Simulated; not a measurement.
# W2B2O6, PBE: a self-consistent calculation at fixed positions

Program: an electronic-structure code (development build), plane waves with its own PAW datasets. The cell is a known structure type with other elements put in, then strained and with its atoms displaced. It was generated, and needn't be a real material.

## Input

Lengths are in Å, energies in eV and positions fractional. Keys for the starting density, mixing and convergence are left out.

```yaml
crystal:
  lattice:
    - [4.36665, 0.078271, -0.047352]
    - [-2.115541, 3.897232, 0.096885]
    - [-2.209333, 1.359753, 4.654013]
  atoms:
    - { symbol: W, position: [0.994584, 0.003592, 0.980408] }
    - { symbol: W, position: [0.511564, 0.491723, 0.523126] }
    - { symbol: B, position: [0.233284, 0.741516, 0.738065] }
    - { symbol: B, position: [0.732844, 0.269174, 0.245221] }
    - { symbol: O, position: [0.965051, 0.762864, 0.763032] }
    - { symbol: O, position: [0.25523, 0.434072, 0.759189] }
    - { symbol: O, position: [0.562711, 0.046607, 0.771993] }
    - { symbol: O, position: [0.064659, 0.247677, 0.255814] }
    - { symbol: O, position: [0.745275, 0.55911, 0.258083] }
    - { symbol: O, position: [0.458701, 0.939484, 0.256501] }
kpoints:
  mp_grid: { grid: [5, 5, 4], shift: [0.5, 0.0, 0.0] }
magnetization:
  spin_polarized: true
  magnetic_field: -51.93
scf:
  occupations: { method: fermi_dirac, width: 0.0515 }
hamiltonian:
  pseudopotentials: { kind: paw }
  xc: pbe
basis:
  ecutwfc: 420
```

## Result

- Free energy: -24480.6636 eV per cell, -2448.0664 eV per atom (its zero depends on the PAW datasets)
- Energy extrapolated to zero smearing: -24480.6411 eV per cell
- Valence electrons: 70
- k-points at the start of the run: 51
- Spin: collinear
- Total spin moment of the cell: about -0.1 μB

Electrons near each atom are the smooth valence density's integral over a sphere (radii in Å: W 1.40, B 1.15, O 0.95). The spheres may overlap, only waves up to 11 Å⁻¹ are summed, and the values aren't ionic charges. The spin moments are the program's own, from other spheres that don't overlap.

| Atom | Electrons | Spin moment, μB |
|---|---|---|
| W 1 | 14.17 | 0.40 |
| W 2 | 13.92 | -0.51 |
| B 3 | 5.63 | 0.01 |
| B 4 | 5.39 | -0.01 |
| O 5 | 6.22 | 0.00 |
| O 6 | 6.18 | -0.01 |
| O 7 | 6.16 | 0.00 |
| O 8 | 5.94 | 0.00 |
| O 9 | 6.15 | 0.00 |
| O 10 | 6.06 | -0.01 |

Long-wave Fourier components of the smooth valence density, as its integral over the cell times exp(-iG·r), in electrons:

| h k l | d, Å | Re | Im |
|---|---|---|---|
| 0 0 1 | 4.603 | 0.71 | 2.65 |
| 0 1 0 | 3.745 | 0.38 | -0.47 |
| 1 0 0 | 3.730 | -0.24 | 0.69 |
| 1 -1 -1 | 3.662 | -0.44 | -0.40 |
| 0 1 1 | 3.474 | 11.7 | 0.59 |
| 1 0 -1 | 3.381 | 9.99 | -0.85 |
| 1 -1 0 | 3.251 | 11.1 | -0.18 |
| 1 -1 -2 | 2.591 | 15.7 | 0.03 |
| 1 0 1 | 2.576 | 16.8 | 0.31 |
| 0 1 -1 | 2.547 | 16.4 | -0.16 |
| 0 1 2 | 2.301 | -0.26 | 2.83 |
| 0 0 2 | 2.301 | -12.9 | 2.56 |
| 1 1 0 | 2.284 | 1.58 | 0.40 |
| 1 0 -2 | 2.250 | 0.46 | -1.60 |

This state isn't known to be the ground state.
